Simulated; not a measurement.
# Cu2K2O4, r2SCAN +U: a self-consistent calculation at fixed positions

Program: an electronic-structure code (development build), plane waves with its own PAW datasets. The cell matches entry 1530993 of the Crystallography Open Database, at 0.998 times its volume per atom.

## Input

Lengths are in Å, energies in eV and positions fractional. Keys for the starting density, mixing and convergence are left out.

```yaml
crystal:
  lattice:
    - [2.18608918, 5.84572739, 0.0]
    - [2.18608918, -5.84572739, 0.0]
    - [0.0, 0.0, -5.41350633]
  atoms:
    - { symbol: Cu, position: [0.0059, 0.9941, 0.75] }
    - { symbol: Cu, position: [0.9941, 0.0059, 0.25] }
    - { symbol: K, position: [0.3005, 0.6995, 0.75] }
    - { symbol: K, position: [0.6995, 0.3005, 0.25] }
    - { symbol: O, position: [0.1049, 0.8951, 0.0] }
    - { symbol: O, position: [0.8951, 0.1049, 0.5] }
    - { symbol: O, position: [0.8951, 0.1049, 0.0] }
    - { symbol: O, position: [0.1049, 0.8951, 0.5] }
kpoints:
  mp_grid: { grid: [5, 5, 4], shift: [0.0, 0.0, 0.5] }
magnetization:
  spin_polarized: true
scf:
  occupations: { method: cold, width: 0.0938 }
hamiltonian:
  pseudopotentials: { kind: paw }
  xc: r2scan
  hubbard:
    projectors: all-electron-ortho-atomic
    sites: [{ species: Cu, l: d, u_eff: 6.65 }]
basis:
  ecutwfc: 500
```

## Result

- Free energy: -18616.8992 eV per cell, -2327.1124 eV per atom (its zero depends on the PAW datasets)
- Energy extrapolated to zero smearing: -18616.8992 eV per cell
- Valence electrons: 80
- k-points at the start of the run: 18
- Spin: collinear, with every site's spin moment under 0.01 μB

Electrons near each atom are the smooth valence density's integral over a sphere (radii in Å: Cu 1.40, K 1.40, O 0.95). The spheres may overlap, only waves up to 11 Å⁻¹ are summed, and the values aren't ionic charges.

| Atom | Electrons |
|---|---|
| Cu 1 | 19.95 |
| Cu 2 | 19.95 |
| K 3 | 7.86 |
| K 4 | 7.86 |
| O 5 | 5.66 |
| O 6 | 5.66 |
| O 7 | 5.66 |
| O 8 | 5.66 |

Long-wave Fourier components of the smooth valence density, as its integral over the cell times exp(-iG·r), in electrons:

| h k l | d, Å | Re | Im |
|---|---|---|---|
| 1 -1 0 | 5.846 | 28.4 | 0.00 |
| 0 1 0 | 4.095 | 44.8 | 0.00 |
| 1 0 0 | 4.095 | 44.8 | 0.00 |
| 1 -1 1 | 3.972 | -5.04 | 0.00 |
| 1 -1 -1 | 3.972 | 5.04 | 0.00 |
| 0 1 1 | 3.266 | -11.5 | 0.00 |
| 0 1 -1 | 3.266 | 11.5 | 0.00 |
| 1 0 1 | 3.266 | 11.5 | 0.00 |
| 1 0 -1 | 3.266 | -11.5 | 0.00 |
| 2 -2 0 | 2.923 | 15.4 | 0.00 |
| 1 -2 0 | 2.909 | 29.2 | 0.00 |
| 2 -1 0 | 2.909 | 29.2 | 0.00 |
| 0 0 2 | 2.707 | -19.7 | 0.00 |
| 2 -2 1 | 2.572 | 12.2 | 0.00 |

This state isn't known to be the ground state.
